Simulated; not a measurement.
# I2Sb2Se4Mn2, a composed functional: a self-consistent calculation at fixed positions

Program: an electronic-structure code (development build), plane waves with its own PAW datasets. The cell matches entry 2013470 of the Crystallography Open Database, at 0.973 times its volume per atom.

## Input

Lengths are in Å, energies in eV and positions fractional. Keys for the starting density, mixing and convergence are left out.

```yaml
crystal:
  lattice:
    - [0.0, 3.998697, 0.0]
    - [6.598113, -1.999349, 0.0]
    - [0.221905, 0.0, -10.009395]
  atoms:
    - { symbol: I, position: [0.36336, 0.72672, 0.9229] }
    - { symbol: I, position: [0.63664, 0.27328, 0.0771] }
    - { symbol: Sb, position: [0.29385, 0.5877, 0.31524] }
    - { symbol: Sb, position: [0.70615, 0.4123, 0.68476] }
    - { symbol: Se, position: [0.07442, 0.14884, 0.74199] }
    - { symbol: Se, position: [0.92558, 0.85116, 0.25801] }
    - { symbol: Se, position: [0.3611, 0.7222, 0.55477] }
    - { symbol: Se, position: [0.6389, 0.2778, 0.44523] }
    - { symbol: Mn, position: [0.0, 0.0, 0.5] }
    - { symbol: Mn, position: [0.0, 0.0, 0.0] }
kpoints:
  mp_grid: { grid: [5, 3, 2], shift: [0.5, 0.0, 0.0] }
magnetization:
  spin_polarized: false
scf:
  occupations: { method: fermi_dirac }
  lower_state_search: "off"
hamiltonian:
  pseudopotentials: { kind: paw }
  xc: { exchange: r2scan, correlation: pbe }
basis:
  ecutwfc: 500
```

## Result

- Free energy: -57769.9645 eV per cell, -5776.9964 eV per atom (its zero depends on the PAW datasets)
- Energy extrapolated to zero smearing: -57769.7463 eV per cell
- Valence electrons: 158
- k-points at the start of the run: 16
- Spin: not polarised

Electrons near each atom are the smooth valence density's integral over a sphere (radii in Å: I 1.40, Sb 1.40, Se 1.40, Mn 1.40). The spheres may overlap, only waves up to 11 Å⁻¹ are summed, and the values aren't ionic charges.

| Atom | Electrons |
|---|---|
| I 1 | 15.10 |
| I 2 | 15.10 |
| Sb 3 | 12.94 |
| Sb 4 | 12.94 |
| Se 5 | 15.05 |
| Se 6 | 15.05 |
| Se 7 | 15.06 |
| Se 8 | 15.06 |
| Mn 9 | 14.03 |
| Mn 10 | 14.02 |

Long-wave Fourier components of the smooth valence density, as its integral over the cell times exp(-iG·r), in electrons:

| h k l | d, Å | Re | Im |
|---|---|---|---|
| 0 0 1 | 10.009 | -13.2 | 0.00 |
| 0 1 0 | 6.596 | 13.1 | 0.00 |
| 0 1 1 | 5.565 | 20.3 | 0.00 |
| 0 1 -1 | 5.453 | -3.43 | 0.00 |
| 0 0 2 | 5.005 | 19.1 | 0.00 |
| 0 1 2 | 4.030 | 1.31 | 0.00 |
| 0 1 -2 | 3.945 | 30.2 | 0.00 |
| 1 0 0 | 3.827 | 8.23 | 0.00 |
| 1 -1 0 | 3.827 | 8.23 | 0.00 |
| 1 0 1 | 3.582 | 9.77 | 0.00 |
| 1 -1 -1 | 3.582 | 9.77 | 0.00 |
| 1 0 -1 | 3.567 | -5.36 | 0.00 |
| 1 -1 1 | 3.567 | -5.36 | 0.00 |
| 0 0 3 | 3.337 | 12.1 | 0.00 |

This state isn't known to be the ground state.
